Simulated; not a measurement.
# Rb2F6Sn, r2SCAN: a self-consistent calculation at fixed positions

Program: an electronic-structure code (development build), plane waves with its own PAW datasets. The cell is disordered. It was generated, and needn't be a real material.

## Input

Lengths are in Å, energies in eV and positions fractional. Keys for the starting density, mixing and convergence are left out.

```yaml
crystal:
  lattice:
    - [5.586802, -0.272747, 0.449039]
    - [0.62113, 4.978825, 0.475916]
    - [-0.115351, -0.712515, 5.545782]
  atoms:
    - { symbol: Rb, position: [0.556191, 0.625949, 0.014638] }
    - { symbol: Rb, position: [0.033707, 0.653605, 0.456443] }
    - { symbol: F, position: [0.624756, 0.222867, 0.372031] }
    - { symbol: F, position: [0.712663, 0.985664, 0.713219] }
    - { symbol: F, position: [0.878076, 0.194935, 0.178361] }
    - { symbol: F, position: [0.079452, 0.432463, 0.953108] }
    - { symbol: F, position: [0.747561, 0.293334, 0.645794] }
    - { symbol: F, position: [0.08435, 0.938098, 0.87803] }
    - { symbol: Sn, position: [0.349634, 0.16374, 0.674163] }
kpoints:
  mp_grid: { grid: [3, 4, 3], shift: [0.0, 0.5, 0.5] }
magnetization:
  spin_polarized: false
scf:
  occupations: { method: fermi_dirac }
  lower_state_search: "off"
hamiltonian:
  pseudopotentials: { kind: paw }
  xc: r2scan
basis:
  ecutwfc: 500
```

## Result

- Free energy: -17446.3602 eV per cell, -1938.4845 eV per atom (its zero depends on the PAW datasets)
- Energy extrapolated to zero smearing: -17446.2535 eV per cell
- Valence electrons: 74
- k-points at the start of the run: 18
- Spin: not polarised

Electrons near each atom are the smooth valence density's integral over a sphere (radii in Å: Rb 1.40, F 0.96, Sn 1.40). The spheres may overlap, only waves up to 11 Å⁻¹ are summed, and the values aren't ionic charges.

| Atom | Electrons |
|---|---|
| Rb 1 | 7.48 |
| Rb 2 | 7.49 |
| F 3 | 6.68 |
| F 4 | 6.72 |
| F 5 | 6.54 |
| F 6 | 6.64 |
| F 7 | 6.74 |
| F 8 | 6.66 |
| Sn 9 | 12.02 |

Long-wave Fourier components of the smooth valence density, as its integral over the cell times exp(-iG·r), in electrons:

| h k l | d, Å | Re | Im |
|---|---|---|---|
| 1 0 0 | 5.579 | 3.83 | 7.36 |
| 0 0 1 | 5.576 | -0.95 | 15.2 |
| 0 1 0 | 5.019 | 5.39 | -17.8 |
| 1 0 1 | 4.086 | 12.8 | -7.69 |
| 1 1 0 | 3.899 | 3.32 | 7.01 |
| 1 0 -1 | 3.816 | 0.72 | -1.78 |
| 0 1 -1 | 3.808 | -7.07 | -2.02 |
| 0 1 1 | 3.658 | -2.07 | 17.2 |
| 1 -1 0 | 3.583 | -9.18 | -3.64 |
| 1 1 1 | 3.220 | 0.93 | -22.6 |
| 1 1 -1 | 3.171 | 5.50 | -3.94 |
| 1 -1 1 | 3.119 | 16.3 | 18.6 |
| 1 -1 -1 | 2.920 | 3.76 | 8.06 |
| 2 0 0 | 2.790 | -0.33 | -8.57 |

This state isn't known to be the ground state.
